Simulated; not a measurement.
# BaErTe2, PBEsol: a self-consistent calculation at fixed positions

Program: an electronic-structure code (development build), plane waves with its own PAW datasets. The cell is a known structure type with other elements put in, then strained and with its atoms displaced. It was generated, and needn't be a real material.

## Input

Lengths are in Å, energies in eV and positions fractional. Keys for the starting density, mixing and convergence are left out.

```yaml
crystal:
  lattice:
    - [2.307382, 3.776502, 0.008246]
    - [-2.097141, 3.65512, 0.104873]
    - [-0.247338, -2.357396, 8.319973]
  atoms:
    - { symbol: Ba, position: [0.510224, 0.389454, 0.510237] }
    - { symbol: Er, position: [0.079216, 0.889659, 0.000887] }
    - { symbol: Te, position: [0.164629, 0.418258, 0.761394] }
    - { symbol: Te, position: [0.713788, 0.783085, 0.21068] }
kpoints:
  mp_grid: { grid: [5, 5, 2], shift: [0.5, 0.0, 0.0] }
magnetization:
  spin_polarized: false
scf:
  occupations: { method: fermi_dirac }
  lower_state_search: "off"
hamiltonian:
  pseudopotentials: { kind: paw }
  xc: pbesol
basis:
  ecutwfc: 420
```

## Result

- Free energy: -31642.5200 eV per cell, -7910.6300 eV per atom (its zero depends on the PAW datasets)
- Energy extrapolated to zero smearing: -31642.2321 eV per cell
- Valence electrons: 64
- k-points at the start of the run: 26
- Spin: not polarised

Electrons near each atom are the smooth valence density's integral over a sphere (radii in Å: Ba 1.40, Er 1.40, Te 1.40). The spheres may overlap, only waves up to 11 Å⁻¹ are summed, and the values aren't ionic charges.

| Atom | Electrons |
|---|---|
| Ba 1 | 7.45 |
| Er 2 | 20.19 |
| Te 3 | 14.40 |
| Te 4 | 14.27 |

Long-wave Fourier components of the smooth valence density, as its integral over the cell times exp(-iG·r), in electrons:

| h k l | d, Å | Re | Im |
|---|---|---|---|
| 0 0 1 | 8.349 | 16.8 | 0.83 |
| 0 0 2 | 4.174 | 0.17 | -4.88 |
| 1 0 0 | 3.821 | 12.9 | -6.34 |
| 1 0 -1 | 3.730 | -1.09 | -14.0 |
| 0 1 0 | 3.680 | 1.50 | 12.8 |
| 1 1 -1 | 3.654 | 14.7 | -0.53 |
| 1 1 0 | 3.588 | -0.82 | 11.1 |
| 0 1 -1 | 3.491 | -0.05 | 27.0 |
| 1 0 1 | 3.265 | 35.5 | 1.26 |
| 0 1 1 | 3.256 | 29.4 | 3.33 |
| 1 1 -2 | 3.149 | 35.3 | -2.49 |
| 1 0 -2 | 3.102 | 0.95 | -9.02 |
| 1 1 1 | 3.027 | 3.67 | 2.17 |
| 0 1 -2 | 2.899 | 10.1 | 5.56 |

This state isn't known to be the ground state.
